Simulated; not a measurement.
# CdF6Sn, PBE: a self-consistent calculation at fixed positions

Program: an electronic-structure code (development build), plane waves with its own PAW datasets. The cell is a known structure type with other elements put in, then strained and with its atoms displaced. It was generated, and needn't be a real material.

## Input

Lengths are in Å, energies in eV and positions fractional. Keys for the starting density, mixing and convergence are left out.

```yaml
crystal:
  lattice:
    - [5.370232, -0.003789, -0.013809]
    - [-2.688397, 4.596358, -0.042522]
    - [-2.698389, 1.483046, 4.763479]
  atoms:
    - { symbol: Cd, position: [0.518744, 0.503207, 0.520918] }
    - { symbol: F, position: [0.405912, 0.942339, 0.277033] }
    - { symbol: F, position: [0.022729, 0.184165, 0.265055] }
    - { symbol: F, position: [0.840565, 0.584954, 0.244674] }
    - { symbol: F, position: [0.599823, 0.044158, 0.752689] }
    - { symbol: F, position: [0.985888, 0.788926, 0.775335] }
    - { symbol: F, position: [0.191459, 0.429376, 0.759417] }
    - { symbol: Sn, position: [0.033322, 0.03253, 0.999552] }
kpoints:
  mp_grid: { grid: [4, 4, 4], shift: [0.0, 0.5, 0.0] }
magnetization:
  spin_polarized: false
scf:
  occupations: { method: fermi_dirac, width: 0.0418 }
  lower_state_search: "off"
hamiltonian:
  pseudopotentials: { kind: paw }
  xc: pbe
basis:
  ecutwfc: 420
```

## Result

- Free energy: -19129.9971 eV per cell, -2391.2496 eV per atom (its zero depends on the PAW datasets)
- Energy extrapolated to zero smearing: -19129.9971 eV per cell
- Valence electrons: 76
- k-points at the start of the run: 32
- Spin: not polarised

Electrons near each atom are the smooth valence density's integral over a sphere (radii in Å: Cd 1.40, F 0.96, Sn 1.40). The spheres may overlap, only waves up to 11 Å⁻¹ are summed, and the values aren't ionic charges.

| Atom | Electrons |
|---|---|
| Cd 1 | 18.31 |
| F 2 | 6.70 |
| F 3 | 6.67 |
| F 4 | 6.65 |
| F 5 | 6.67 |
| F 6 | 6.68 |
| F 7 | 6.71 |
| Sn 8 | 12.59 |

Long-wave Fourier components of the smooth valence density, as its integral over the cell times exp(-iG·r), in electrons:

| h k l | d, Å | Re | Im |
|---|---|---|---|
| 0 0 1 | 4.772 | -5.80 | 2.16 |
| 1 -1 -1 | 4.405 | 0.02 | -1.17 |
| 0 1 0 | 4.401 | -1.22 | -0.33 |
| 1 0 0 | 4.389 | 1.88 | -0.88 |
| 1 0 -1 | 3.917 | 23.6 | -0.04 |
| 1 -1 0 | 3.904 | 18.5 | -1.49 |
| 0 1 1 | 3.829 | 21.0 | -4.10 |
| 0 1 -1 | 2.853 | 20.8 | 1.62 |
| 1 -1 -2 | 2.825 | 25.5 | 2.49 |
| 1 0 1 | 2.812 | 23.3 | -5.09 |
| 2 -1 -1 | 2.685 | 7.38 | -3.33 |
| 1 -2 -1 | 2.662 | 3.44 | 2.59 |
| 1 1 0 | 2.659 | 6.72 | -3.43 |
| 1 0 -2 | 2.452 | -12.4 | -3.69 |

This state isn't known to be the ground state.
